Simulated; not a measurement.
# AgScC2, a composed functional: a self-consistent calculation at fixed positions

Program: an electronic-structure code (development build), plane waves with its own PAW datasets. The cell is a known structure type with other elements put in, at an estimated volume. It was generated, and needn't be a real material.

## Input

Lengths are in Å, energies in eV and positions fractional. Keys for the starting density, mixing and convergence are left out.

```yaml
crystal:
  lattice:
    - [3.291227, 0.0, 0.0]
    - [-1.645614, 2.850289, 0.0]
    - [-1.645614, 0.950093, 5.925898]
  atoms:
    - { symbol: Ag, position: [0.0, 0.0, 0.0] }
    - { symbol: Sc, position: [0.5, 0.5, 0.5] }
    - { symbol: C, position: [0.1091, 0.8909, 0.3273] }
    - { symbol: C, position: [0.8909, 0.1091, 0.6727] }
kpoints:
  mp_grid: { grid: [6, 6, 3], shift: [0.5, 0.5, 0.0] }
magnetization:
  spin_polarized: false
scf:
  occupations: { method: fermi_dirac }
  lower_state_search: "off"
hamiltonian:
  pseudopotentials: { kind: paw }
  xc: { exchange: r2scan, correlation: pbe }
basis:
  ecutwfc: 500
```

## Result

- Free energy: -10241.8254 eV per cell, -2560.4564 eV per atom (its zero depends on the PAW datasets)
- Energy extrapolated to zero smearing: -10241.7879 eV per cell
- Valence electrons: 38
- k-points at the start of the run: 33
- Spin: not polarised

Electrons near each atom are the smooth valence density's integral over a sphere (radii in Å: Ag 1.40, Sc 1.40, C 1.06). The spheres may overlap, only waves up to 11 Å⁻¹ are summed, and the values aren't ionic charges.

| Atom | Electrons |
|---|---|
| Ag 1 | 18.40 |
| Sc 2 | 10.32 |
| C 3 | 3.74 |
| C 4 | 3.74 |

Long-wave Fourier components of the smooth valence density, as its integral over the cell times exp(-iG·r), in electrons:

| h k l | d, Å | Re | Im |
|---|---|---|---|
| 0 0 1 | 5.926 | 4.26 | 0.00 |
| 0 0 2 | 2.963 | 16.2 | 0.00 |
| 0 1 0 | 2.814 | 9.36 | 0.00 |
| 1 0 0 | 2.814 | 9.36 | 0.00 |
| 1 -1 -1 | 2.814 | 9.35 | 0.00 |
| 0 1 1 | 2.714 | 18.2 | 0.00 |
| 1 0 -1 | 2.714 | 18.2 | 0.00 |
| 1 -1 0 | 2.714 | 18.2 | 0.00 |
| 0 1 -1 | 2.399 | 12.3 | 0.00 |
| 1 0 1 | 2.399 | 12.3 | 0.00 |
| 1 -1 -2 | 2.399 | 12.3 | 0.00 |
| 0 1 2 | 2.224 | 1.99 | 0.00 |
| 1 0 -2 | 2.224 | 1.99 | 0.00 |
| 1 -1 1 | 2.224 | 2.00 | 0.00 |

This state isn't known to be the ground state.
